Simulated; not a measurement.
# Cu2O4H4, HSE06: a self-consistent calculation at fixed positions

Program: an electronic-structure code (development build), plane waves with its own PAW datasets. The cell is strained, with displaced atoms. It was generated, and needn't be a real material.

## Input

Lengths are in Å, energies in eV and positions fractional. Keys for the starting density, mixing and convergence are left out.

```yaml
crystal:
  lattice:
    - [2.934556, 0.016751, 0.00145]
    - [1.437173, -5.239115, 0.008494]
    - [-0.002586, 0.00771, -5.222645]
  atoms:
    - { symbol: Cu, position: [0.163385, 0.647039, 0.7468] }
    - { symbol: Cu, position: [0.85837, 0.357695, 0.243271] }
    - { symbol: O, position: [0.561665, 0.894244, 0.736177] }
    - { symbol: O, position: [0.459999, 0.128904, 0.227391] }
    - { symbol: O, position: [0.831745, 0.40584, 0.809207] }
    - { symbol: O, position: [0.191086, 0.587182, 0.307069] }
    - { symbol: H, position: [0.551651, 0.97845, 0.576267] }
    - { symbol: H, position: [0.474812, 0.015416, 0.075301] }
    - { symbol: H, position: [0.907646, 0.193667, 0.807936] }
    - { symbol: H, position: [0.070577, 0.829829, 0.310849] }
kpoints:
  mp_grid: { grid: [4, 2, 2], shift: [0, 0, 0] }
magnetization:
  spin_polarized: false
scf:
  occupations: { method: fermi_dirac }
hamiltonian:
  pseudopotentials: { kind: paw }
  xc: hse06
basis:
  ecutwfc: 420
```

## Result

The hybrid ran on the mesh above. Its free energy and density were then corrected to a 6×4×4 mesh, by adding the change that a PBE run showed between the two meshes.

- Free energy: -15575.4562 eV per cell, -1557.5456 eV per atom (its zero depends on the PAW datasets)
- Valence electrons: 66
- k-points at the start of the run: 12
- Spin: not polarised

Electrons near each atom are the smooth valence density's integral over a sphere (radii in Å: Cu 1.40, O 0.95, H 0.66). The spheres may overlap, only waves up to 11 Å⁻¹ are summed, and the values aren't ionic charges.

| Atom | Electrons |
|---|---|
| Cu 1 | 19.03 |
| Cu 2 | 19.35 |
| O 3 | 5.90 |
| O 4 | 5.88 |
| O 5 | 5.75 |
| O 6 | 5.67 |
| H 7 | 1.11 |
| H 8 | 0.98 |
| H 9 | 0.74 |
| H 10 | 0.56 |

Long-wave Fourier components of the smooth valence density, as its integral over the cell times exp(-iG·r), in electrons:

| h k l | d, Å | Re | Im |
|---|---|---|---|
| 0 1 0 | 5.247 | -20.1 | -0.50 |
| 0 0 1 | 5.223 | 0.74 | 0.08 |
| 0 1 -1 | 3.707 | 25.2 | -4.97 |
| 0 1 1 | 3.696 | -25.5 | -3.13 |
| 1 0 0 | 2.834 | 11.5 | -0.67 |
| 1 1 0 | 2.818 | 1.26 | 0.42 |
| 0 2 0 | 2.624 | -2.20 | 0.35 |
| 0 0 2 | 2.611 | -41.0 | 1.65 |
| 1 0 -1 | 2.491 | -12.0 | 3.71 |
| 1 0 1 | 2.491 | 12.4 | 1.95 |
| 1 1 -1 | 2.482 | 14.3 | -4.63 |
| 1 1 1 | 2.478 | -14.8 | -2.05 |
| 0 2 -1 | 2.347 | -12.0 | 1.96 |
| 0 2 1 | 2.342 | 11.5 | 1.88 |

This state isn't known to be the ground state.
